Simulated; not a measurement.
# La2F2O2, r2SCAN: a self-consistent calculation at fixed positions

Program: an electronic-structure code (development build), plane waves with its own PAW datasets. The cell is strained, with displaced atoms. It was generated, and needn't be a real material.

## Input

Lengths are in Å, energies in eV and positions fractional. Keys for the starting density, mixing and convergence are left out.

```yaml
crystal:
  lattice:
    - [4.059542, 0.000949, -0.005681]
    - [0.000949, 4.064099, -0.002716]
    - [-0.008108, -0.003877, 5.797946]
  atoms:
    - { symbol: La, position: [0.498211, 0.99688, 0.784536] }
    - { symbol: La, position: [0.035338, 0.51107, 0.220439] }
    - { symbol: F, position: [0.013165, 0.009525, 0.490164] }
    - { symbol: F, position: [0.520436, 0.485238, 0.490166] }
    - { symbol: O, position: [0.987876, 0.007001, 0.014394] }
    - { symbol: O, position: [0.511858, 0.50554, 0.990353] }
kpoints:
  mp_grid: { grid: [5, 5, 3], shift: [0.0, 0.0, 0.0] }
magnetization:
  spin_polarized: false
scf:
  occupations: { method: fermi_dirac }
  lower_state_search: "off"
hamiltonian:
  pseudopotentials: { kind: paw }
  xc: r2scan
basis:
  ecutwfc: 500
```

## Result

- Free energy: -15299.8187 eV per cell, -2549.9698 eV per atom (its zero depends on the PAW datasets)
- Energy extrapolated to zero smearing: -15299.8187 eV per cell
- Valence electrons: 48
- k-points at the start of the run: 38
- Spin: not polarised

Electrons near each atom are the smooth valence density's integral over a sphere (radii in Å: La 1.40, F 0.96, O 0.95). The spheres may overlap, only waves up to 11 Å⁻¹ are summed, and the values aren't ionic charges.

| Atom | Electrons |
|---|---|
| La 1 | 8.22 |
| La 2 | 8.24 |
| F 3 | 6.75 |
| F 4 | 6.75 |
| O 5 | 5.74 |
| O 6 | 5.75 |

Long-wave Fourier components of the smooth valence density, as its integral over the cell times exp(-iG·r), in electrons:

| h k l | d, Å | Re | Im |
|---|---|---|---|
| 0 0 1 | 5.798 | 1.44 | -1.06 |
| 0 1 0 | 4.064 | 0.02 | -0.47 |
| 1 0 0 | 4.059 | -0.11 | -0.31 |
| 0 1 -1 | 3.330 | -0.04 | -7.67 |
| 1 0 -1 | 3.330 | 0.75 | 10.3 |
| 0 1 1 | 3.326 | 0.26 | 9.52 |
| 1 0 1 | 3.321 | -1.14 | -9.71 |
| 0 0 2 | 2.899 | 12.7 | 1.31 |
| 1 1 0 | 2.873 | 12.4 | -0.34 |
| 1 -1 0 | 2.872 | 12.2 | -0.35 |
| 1 1 -1 | 2.577 | -4.01 | 1.56 |
| 1 -1 -1 | 2.574 | -3.42 | 2.38 |
| 1 -1 1 | 2.572 | -2.59 | 0.91 |
| 1 1 1 | 2.571 | -2.09 | -0.12 |

This state isn't known to be the ground state.
